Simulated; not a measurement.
# Br2Li6, r2SCAN: a self-consistent calculation at fixed positions

Program: an electronic-structure code (development build), plane waves with its own PAW datasets. The cell is a known structure type with other elements put in, at an estimated volume. It was generated, and needn't be a real material.

## Input

Lengths are in Å, energies in eV and positions fractional. Keys for the starting density, mixing and convergence are left out.

```yaml
crystal:
  lattice:
    - [2.296813, 3.978193, 0.0]
    - [-2.296813, 3.978193, 0.0]
    - [0.0, 0.0, 8.177847]
  atoms:
    - { symbol: Br, position: [0.3333, 0.3334, 0.25] }
    - { symbol: Br, position: [0.6666, 0.6667, 0.75] }
    - { symbol: Li, position: [0.0, 0.0, 0.25] }
    - { symbol: Li, position: [0.0, 0.0, 0.75] }
    - { symbol: Li, position: [0.3333, 0.3334, 0.597] }
    - { symbol: Li, position: [0.6666, 0.6667, 0.097] }
    - { symbol: Li, position: [0.3333, 0.3334, 0.903] }
    - { symbol: Li, position: [0.6667, 0.6667, 0.403] }
kpoints:
  mp_grid: { grid: [5, 5, 3], shift: [0.0, 0.0, 0.5] }
magnetization:
  spin_polarized: false
scf:
  occupations: { method: fermi_dirac }
  lower_state_search: "off"
hamiltonian:
  pseudopotentials: { kind: paw }
  xc: r2scan
basis:
  ecutwfc: 500
```

## Result

- Free energy: -6819.0897 eV per cell, -852.3862 eV per atom (its zero depends on the PAW datasets)
- Energy extrapolated to zero smearing: -6819.0597 eV per cell
- Valence electrons: 32
- k-points at the start of the run: 38
- Spin: not polarised

Electrons near each atom are the smooth valence density's integral over a sphere (radii in Å: Br 1.40, Li 1.40). The spheres may overlap, only waves up to 11 Å⁻¹ are summed, and the values aren't ionic charges.

| Atom | Electrons |
|---|---|
| Br 1 | 6.11 |
| Br 2 | 6.11 |
| Li 3 | 2.65 |
| Li 4 | 2.65 |
| Li 5 | 2.52 |
| Li 6 | 2.52 |
| Li 7 | 2.52 |
| Li 8 | 2.52 |

Long-wave Fourier components of the smooth valence density, as its integral over the cell times exp(-iG·r), in electrons:

| h k l | d, Å | Re | Im |
|---|---|---|---|
| 0 0 2 | 4.089 | -9.62 | 0.00 |
| 0 1 0 | 3.978 | -3.88 | 0.00 |
| 1 0 0 | 3.978 | -3.88 | 0.00 |
| 1 1 0 | 3.978 | -3.88 | 0.00 |
| 0 1 1 | 3.577 | -2.56 | 0.00 |
| 0 1 -1 | 3.577 | 2.56 | 0.00 |
| 1 0 1 | 3.577 | -2.56 | 0.00 |
| 1 0 -1 | 3.577 | 2.55 | 0.00 |
| 1 1 1 | 3.577 | 2.56 | 0.00 |
| 1 1 -1 | 3.577 | -2.56 | 0.00 |
| 0 1 2 | 2.851 | -1.99 | 0.00 |
| 0 1 -2 | 2.851 | -1.99 | 0.00 |
| 1 0 2 | 2.851 | -1.99 | 0.00 |
| 1 0 -2 | 2.851 | -1.99 | 0.00 |

This state isn't known to be the ground state.
